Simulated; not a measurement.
# K4Cl4, r2SCAN: a self-consistent calculation at fixed positions

Program: an electronic-structure code (development build), plane waves with its own PAW datasets. The cell is strained, with displaced atoms. It was generated, and needn't be a real material.

## Input

Lengths are in Å, energies in eV and positions fractional. Keys for the starting density, mixing and convergence are left out.

```yaml
crystal:
  lattice:
    - [-3.273356, 0.023819, 3.209236]
    - [2.995287, -5.952627, 2.88353]
    - [3.292799, 6.297776, 3.276316]
  atoms:
    - { symbol: K, position: [0.03236, 0.004758, 0.998314] }
    - { symbol: K, position: [0.894507, 0.512553, 0.464742] }
    - { symbol: K, position: [0.537442, 0.99065, 0.501133] }
    - { symbol: K, position: [0.545652, 0.484839, 0.023258] }
    - { symbol: Cl, position: [0.008958, 0.291119, 0.786077] }
    - { symbol: Cl, position: [0.125437, 0.779274, 0.236438] }
    - { symbol: Cl, position: [0.573117, 0.255306, 0.288456] }
    - { symbol: Cl, position: [0.419499, 0.749235, 0.782598] }
kpoints:
  mp_grid: { grid: [4, 3, 3], shift: [0.5, 0.0, 0.5] }
magnetization:
  spin_polarized: false
scf:
  occupations: { method: fermi_dirac }
  lower_state_search: "off"
hamiltonian:
  pseudopotentials: { kind: paw }
  xc: r2scan
basis:
  ecutwfc: 500
```

## Result

- Free energy: -10520.2371 eV per cell, -1315.0296 eV per atom (its zero depends on the PAW datasets)
- Energy extrapolated to zero smearing: -10520.2371 eV per cell
- Valence electrons: 64
- k-points at the start of the run: 18
- Spin: not polarised

Electrons near each atom are the smooth valence density's integral over a sphere (radii in Å: K 1.40, Cl 1.28). The spheres may overlap, only waves up to 11 Å⁻¹ are summed, and the values aren't ionic charges.

| Atom | Electrons |
|---|---|
| K 1 | 7.87 |
| K 2 | 7.95 |
| K 3 | 7.84 |
| K 4 | 7.85 |
| Cl 5 | 6.23 |
| Cl 6 | 6.26 |
| Cl 7 | 6.32 |
| Cl 8 | 6.24 |

Long-wave Fourier components of the smooth valence density, as its integral over the cell times exp(-iG·r), in electrons:

| h k l | d, Å | Re | Im |
|---|---|---|---|
| 0 0 1 | 7.414 | 1.93 | -2.74 |
| 0 1 0 | 6.877 | -0.66 | 0.21 |
| 0 1 -1 | 6.111 | -0.14 | -0.37 |
| 1 0 0 | 4.583 | -1.44 | 1.82 |
| 0 1 1 | 4.390 | -0.38 | 0.29 |
| 1 0 -1 | 3.917 | 0.68 | -7.15 |
| 1 0 1 | 3.880 | 5.27 | -4.74 |
| 1 -1 0 | 3.855 | -6.65 | -5.09 |
| 0 1 -2 | 3.812 | -1.51 | 0.97 |
| 1 1 0 | 3.774 | 7.82 | -6.56 |
| 0 0 2 | 3.707 | 5.96 | 6.09 |
| 1 -1 1 | 3.688 | 3.49 | 3.07 |
| 1 1 -1 | 3.646 | 8.32 | 1.91 |
| 0 2 -1 | 3.589 | -0.72 | 3.18 |

This state isn't known to be the ground state.
